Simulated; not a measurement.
# Ir4Ce2Sn4, PBE: a self-consistent calculation at fixed positions

Program: an electronic-structure code (development build), plane waves with its own PAW datasets. The cell is strained, with displaced atoms. It was generated, and needn't be a real material.

## Input

Lengths are in Å, energies in eV and positions fractional. Keys for the starting density, mixing and convergence are left out.

```yaml
crystal:
  lattice:
    - [4.558412, 0.030842, -0.027452]
    - [0.030842, 4.520782, 0.004007]
    - [-0.061286, 0.008945, 10.061185]
  atoms:
    - { symbol: Ir, position: [0.993203, 0.467377, 0.629478] }
    - { symbol: Ir, position: [0.49858, 0.999413, 0.359522] }
    - { symbol: Ce, position: [0.01042, 0.519054, 0.238569] }
    - { symbol: Ce, position: [0.43905, 0.984323, 0.72681] }
    - { symbol: Sn, position: [0.955073, 0.978039, 0.508863] }
    - { symbol: Sn, position: [0.462503, 0.485581, 0.496287] }
    - { symbol: Ir, position: [0.019379, 0.976187, 0.003972] }
    - { symbol: Ir, position: [0.479931, 0.526955, 0.013352] }
    - { symbol: Sn, position: [0.977123, 0.501689, 0.889617] }
    - { symbol: Sn, position: [0.495138, 0.994278, 0.114505] }
kpoints:
  mp_grid: { grid: [4, 4, 2], shift: [0.5, 0.5, 0.5] }
magnetization:
  spin_polarized: false
scf:
  occupations: { method: fermi_dirac }
  lower_state_search: "off"
hamiltonian:
  pseudopotentials: { kind: paw }
  xc: pbe
basis:
  ecutwfc: 420
```

## Result

- Free energy: -84992.2825 eV per cell, -8499.2283 eV per atom (its zero depends on the PAW datasets)
- Energy extrapolated to zero smearing: -84992.0272 eV per cell
- Valence electrons: 148
- k-points at the start of the run: 16
- Spin: not polarised

Electrons near each atom are the smooth valence density's integral over a sphere (radii in Å: Ir 1.40, Ce 1.40, Sn 1.40). The spheres may overlap, only waves up to 11 Å⁻¹ are summed, and the values aren't ionic charges.

| Atom | Electrons |
|---|---|
| Ir 1 | 16.23 |
| Ir 2 | 16.18 |
| Ce 3 | 9.27 |
| Ce 4 | 9.30 |
| Sn 5 | 12.63 |
| Sn 6 | 12.59 |
| Ir 7 | 16.23 |
| Ir 8 | 16.24 |
| Sn 9 | 12.72 |
| Sn 10 | 13.01 |

Long-wave Fourier components of the smooth valence density, as its integral over the cell times exp(-iG·r), in electrons:

| h k l | d, Å | Re | Im |
|---|---|---|---|
| 0 0 1 | 10.061 | 3.78 | -2.43 |
| 0 0 2 | 5.030 | 34.0 | -7.69 |
| 1 0 0 | 4.558 | 0.29 | -4.55 |
| 0 1 0 | 4.521 | 0.29 | 4.24 |
| 1 0 -1 | 4.171 | 0.95 | -23.3 |
| 1 0 1 | 4.133 | 1.21 | 17.9 |
| 0 1 1 | 4.126 | 1.32 | -11.3 |
| 0 1 -1 | 4.120 | -3.46 | 22.6 |
| 1 0 -2 | 3.398 | 3.00 | 3.97 |
| 0 1 2 | 3.365 | -3.00 | 6.13 |
| 0 1 -2 | 3.359 | -0.49 | -0.21 |
| 1 0 2 | 3.357 | -0.16 | -3.59 |
| 0 0 3 | 3.353 | 14.1 | -0.06 |
| 1 1 0 | 3.232 | -10.3 | 0.26 |

This state isn't known to be the ground state.
